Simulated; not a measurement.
# Ga4Ni2LaY, PBE: a self-consistent calculation at fixed positions

Program: an electronic-structure code (development build), plane waves with its own PAW datasets. The cell is a crystal's, with a point defect. It was generated, and needn't be a real material.

## Input

Lengths are in Å, energies in eV and positions fractional. Keys for the starting density, mixing and convergence are left out.

```yaml
crystal:
  lattice:
    - [4.265334, 0.07675, 0.059505]
    - [2.039307, -5.180107, 0.061211]
    - [-0.095358, 0.041444, -6.434652]
  atoms:
    - { symbol: Ga, position: [0.351433, 0.252074, 0.94378] }
    - { symbol: Ga, position: [0.675048, 0.723181, 0.456875] }
    - { symbol: Ga, position: [0.608812, 0.754251, 0.999315] }
    - { symbol: Ga, position: [0.222325, 0.34002, 0.520288] }
    - { symbol: Ni, position: [0.790072, 0.425432, 0.783836] }
    - { symbol: Ni, position: [0.184203, 0.559572, 0.230934] }
    - { symbol: La, position: [0.062829, 0.85326, 0.750046] }
    - { symbol: "Y", position: [0.906551, 0.069213, 0.23285] }
kpoints:
  mp_grid: { grid: [5, 4, 3], shift: [0.5, 0.0, 0.5] }
magnetization:
  spin_polarized: false
scf:
  occupations: { method: fermi_dirac }
  lower_state_search: "off"
hamiltonian:
  pseudopotentials: { kind: paw }
  xc: pbe
basis:
  ecutwfc: 420
```

## Result

- Free energy: -36912.3810 eV per cell, -4614.0476 eV per atom (its zero depends on the PAW datasets)
- Energy extrapolated to zero smearing: -36912.3058 eV per cell
- Valence electrons: 110
- k-points at the start of the run: 31
- Spin: not polarised

Electrons near each atom are the smooth valence density's integral over a sphere (radii in Å: Ga 1.40, Ni 1.38, La 1.40, Y 1.40). The spheres may overlap, only waves up to 11 Å⁻¹ are summed, and the values aren't ionic charges.

| Atom | Electrons |
|---|---|
| Ga 1 | 12.25 |
| Ga 2 | 12.17 |
| Ga 3 | 12.45 |
| Ga 4 | 12.26 |
| Ni 5 | 17.84 |
| Ni 6 | 17.74 |
| La 7 | 8.51 |
| Y 8 | 8.96 |

Long-wave Fourier components of the smooth valence density, as its integral over the cell times exp(-iG·r), in electrons:

| h k l | d, Å | Re | Im |
|---|---|---|---|
| 0 0 1 | 6.432 | 6.39 | 1.84 |
| 0 1 0 | 5.216 | -25.4 | 2.84 |
| 0 1 -1 | 4.078 | -8.44 | 0.47 |
| 0 1 1 | 4.025 | 15.4 | -3.77 |
| 1 0 0 | 3.996 | 4.09 | -0.42 |
| 1 1 0 | 3.896 | -18.3 | 0.56 |
| 1 0 -1 | 3.429 | 7.07 | 5.05 |
| 1 1 -1 | 3.380 | -18.5 | -1.27 |
| 1 0 1 | 3.361 | -23.8 | -1.63 |
| 1 1 1 | 3.287 | 26.3 | -0.96 |
| 0 0 2 | 3.216 | -2.72 | 9.99 |
| 0 1 -2 | 2.754 | 8.17 | 4.76 |
| 1 -1 0 | 2.743 | 12.4 | 10.3 |
| 0 1 2 | 2.721 | 13.0 | -0.22 |

This state isn't known to be the ground state.
